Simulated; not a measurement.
# Tm, PBE: a self-consistent calculation at fixed positions

Program: an electronic-structure code (development build), plane waves with its own PAW datasets. The cell is a known structure type with other elements put in, then strained and with its atoms displaced. It was generated, and needn't be a real material.

## Input

Lengths are in Å, energies in eV and positions fractional. Keys for the starting density, mixing and convergence are left out.

```yaml
crystal:
  lattice:
    - [-0.006699, 2.41079, 2.369417]
    - [2.400996, -0.019349, 2.382066]
    - [2.38617, 2.408613, -0.004522]
  atoms:
    - { symbol: Tm, position: [0.031672, 0.009972, 0.978955] }
kpoints:
  mp_grid: { grid: [6, 6, 6], shift: [0.5, 0.5, 0.5] }
magnetization:
  spin_polarized: false
scf:
  occupations: { method: gaussian, width: 0.0396 }
  lower_state_search: "off"
hamiltonian:
  pseudopotentials: { kind: paw }
  xc: pbe
basis:
  ecutwfc: 420
```

## Result

- Free energy: -12911.1171 eV per cell, -12911.1171 eV per atom (its zero depends on the PAW datasets)
- Energy extrapolated to zero smearing: -12911.1081 eV per cell
- Valence electrons: 23
- k-points at the start of the run: 108
- Spin: not polarised

Electrons near each atom are the smooth valence density's integral over a sphere (radii in Å: Tm 1.40). The spheres may overlap, only waves up to 11 Å⁻¹ are summed, and the values aren't ionic charges.

| Atom | Electrons |
|---|---|
| Tm 1 | 20.96 |

Long-wave Fourier components of the smooth valence density, as its integral over the cell times exp(-iG·r), in electrons:

| h k l | d, Å | Re | Im |
|---|---|---|---|
| 0 1 0 | 2.787 | 15.0 | -0.94 |
| 1 0 0 | 2.767 | 14.7 | -2.96 |
| 0 0 1 | 2.764 | 14.9 | 1.98 |
| 1 1 1 | 2.757 | 14.8 | -1.93 |
| 1 0 1 | 2.419 | 13.7 | -0.92 |
| 0 1 1 | 2.397 | 13.6 | 0.95 |
| 1 1 0 | 2.378 | 13.1 | -3.51 |
| 1 -1 0 | 1.710 | 9.73 | -1.33 |
| 0 1 -1 | 1.702 | 9.58 | -1.89 |
| 1 1 2 | 1.695 | 9.71 | 0.03 |
| 1 2 1 | 1.691 | 9.50 | -1.85 |
| 2 1 1 | 1.690 | 9.15 | -3.12 |
| 1 0 -1 | 1.685 | 9.11 | -3.13 |
| 1 -1 1 | 1.462 | 7.85 | -0.03 |

This state isn't known to be the ground state.
